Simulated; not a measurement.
# Pr2Fe2O2As2, PBE: a self-consistent calculation at fixed positions

Program: an electronic-structure code (development build), plane waves with its own PAW datasets. The cell is strained, with displaced atoms. It was generated, and needn't be a real material.

## Input

Lengths are in Å, energies in eV and positions fractional. Keys for the starting density, mixing and convergence are left out.

```yaml
crystal:
  lattice:
    - [4.117534, 0.17074, -0.09839]
    - [0.17074, 4.144064, 0.022473]
    - [-0.212211, 0.048471, 8.470894]
  atoms:
    - { symbol: Pr, position: [0.21056, 0.302168, 0.132745] }
    - { symbol: Pr, position: [0.725639, 0.785596, 0.857148] }
    - { symbol: Fe, position: [0.691941, 0.274463, 0.540035] }
    - { symbol: Fe, position: [0.224094, 0.723503, 0.480308] }
    - { symbol: O, position: [0.702643, 0.186631, 0.014003] }
    - { symbol: O, position: [0.287815, 0.769307, 0.985079] }
    - { symbol: As, position: [0.288694, 0.225118, 0.64918] }
    - { symbol: As, position: [0.775481, 0.680254, 0.335202] }
kpoints:
  mp_grid: { grid: [5, 4, 2], shift: [0.0, 0.5, 0.5] }
magnetization:
  spin_polarized: false
scf:
  occupations: { method: fermi_dirac }
  lower_state_search: "off"
hamiltonian:
  pseudopotentials: { kind: paw }
  xc: pbe
basis:
  ecutwfc: 420
```

## Result

- Free energy: -33682.0846 eV per cell, -4210.2606 eV per atom (its zero depends on the PAW datasets)
- Energy extrapolated to zero smearing: -33681.6288 eV per cell
- Valence electrons: 100
- k-points at the start of the run: 20
- Spin: not polarised

Electrons near each atom are the smooth valence density's integral over a sphere (radii in Å: Pr 1.40, Fe 1.40, O 0.95, As 1.40). The spheres may overlap, only waves up to 11 Å⁻¹ are summed, and the values aren't ionic charges.

| Atom | Electrons |
|---|---|
| Pr 1 | 10.44 |
| Pr 2 | 10.57 |
| Fe 3 | 16.10 |
| Fe 4 | 15.75 |
| O 5 | 5.69 |
| O 6 | 5.68 |
| As 7 | 14.68 |
| As 8 | 14.26 |

Long-wave Fourier components of the smooth valence density, as its integral over the cell times exp(-iG·r), in electrons:

| h k l | d, Å | Re | Im |
|---|---|---|---|
| 0 0 1 | 8.463 | -19.1 | 1.65 |
| 0 0 2 | 4.231 | 23.0 | -4.22 |
| 0 1 0 | 4.133 | -5.60 | -0.39 |
| 1 0 0 | 4.103 | -5.62 | -0.39 |
| 1 0 -1 | 3.766 | -3.14 | 8.86 |
| 0 1 1 | 3.735 | 18.6 | 9.63 |
| 0 1 -1 | 3.693 | -3.76 | -6.97 |
| 1 0 1 | 3.622 | 5.07 | -5.84 |
| 1 1 0 | 3.041 | -1.25 | 6.52 |
| 1 0 -2 | 3.022 | 15.2 | -8.28 |
| 0 1 2 | 2.978 | -37.3 | -2.78 |
| 0 1 -2 | 2.936 | 37.6 | 1.29 |
| 1 1 -1 | 2.886 | -7.12 | -4.81 |
| 1 0 2 | 2.875 | -22.4 | -0.10 |

This state isn't known to be the ground state.
